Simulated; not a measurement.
# NPdEu3, a composed functional: a self-consistent calculation at fixed positions

Program: an electronic-structure code (development build), plane waves with its own PAW datasets. The cell is a known structure type with other elements put in, at an estimated volume. It was generated, and needn't be a real material.

## Input

Lengths are in Å, energies in eV and positions fractional. Keys for the starting density, mixing and convergence are left out.

```yaml
crystal:
  lattice:
    - [5.153655, 0.0, 0.0]
    - [0.0, 5.153655, 0.0]
    - [0.0, 0.0, 5.153655]
  atoms:
    - { symbol: "N", position: [0.5, 0.5, 0.5] }
    - { symbol: Pd, position: [0.0, 0.0, 0.0], spin: 1.0 }
    - { symbol: Eu, position: [0.0, 0.5, 0.5], spin: 7.0 }
    - { symbol: Eu, position: [0.5, 0.0, 0.5], spin: 7.0 }
    - { symbol: Eu, position: [0.5, 0.5, 0.0], spin: 7.0 }
kpoints:
  mp_grid: { grid: [4, 4, 4], shift: [0, 0, 0] }
magnetization:
  spin_polarized: true
scf:
  occupations: { method: fermi_dirac, width: 0.0101 }
hamiltonian:
  pseudopotentials: { kind: paw }
  xc: { preset: r2scan0, exx: 0.052 }
basis:
  ecutwfc: 500
```

## Result

- Free energy: -33712.5184 eV per cell, -6742.5037 eV per atom (its zero depends on the PAW datasets)
- Energy extrapolated to zero smearing: -33712.5181 eV per cell
- Valence electrons: 74
- k-points at the start of the run: 10
- Spin: collinear
- Total spin moment of the cell: about 21.5 μB

Electrons near each atom are the smooth valence density's integral over a sphere (radii in Å: N 1.02, Pd 1.40, Eu 1.40). The spheres may overlap, only waves up to 11 Å⁻¹ are summed, and the values aren't ionic charges. The spin moments are the program's own, from other spheres that don't overlap.

| Atom | Electrons | Spin moment, μB |
|---|---|---|
| N 1 | 4.75 | -0.27 |
| Pd 2 | 17.11 | -0.01 |
| Eu 3 | 14.82 | 6.74 |
| Eu 4 | 14.82 | 6.74 |
| Eu 5 | 14.82 | 6.74 |

Long-wave Fourier components of the smooth valence density, as its integral over the cell times exp(-iG·r), in electrons:

| h k l | d, Å | Re | Im |
|---|---|---|---|
| 0 0 1 | 5.154 | -2.65 | 0.00 |
| 0 1 0 | 5.154 | -2.65 | 0.00 |
| 1 0 0 | 5.154 | -2.65 | 0.00 |
| 0 1 1 | 3.644 | 6.25 | 0.00 |
| 0 1 -1 | 3.644 | 6.25 | 0.00 |
| 1 0 1 | 3.644 | 6.25 | 0.00 |
| 1 0 -1 | 3.644 | 6.25 | 0.00 |
| 1 1 0 | 3.644 | 6.25 | 0.00 |
| 1 -1 0 | 3.644 | 6.25 | 0.00 |
| 1 1 1 | 2.975 | 37.2 | 0.00 |
| 1 1 -1 | 2.975 | 37.2 | 0.00 |
| 1 -1 1 | 2.975 | 37.2 | 0.00 |
| 1 -1 -1 | 2.975 | 37.2 | 0.00 |
| 0 0 2 | 2.577 | 38.6 | 0.00 |

This state isn't known to be the ground state.
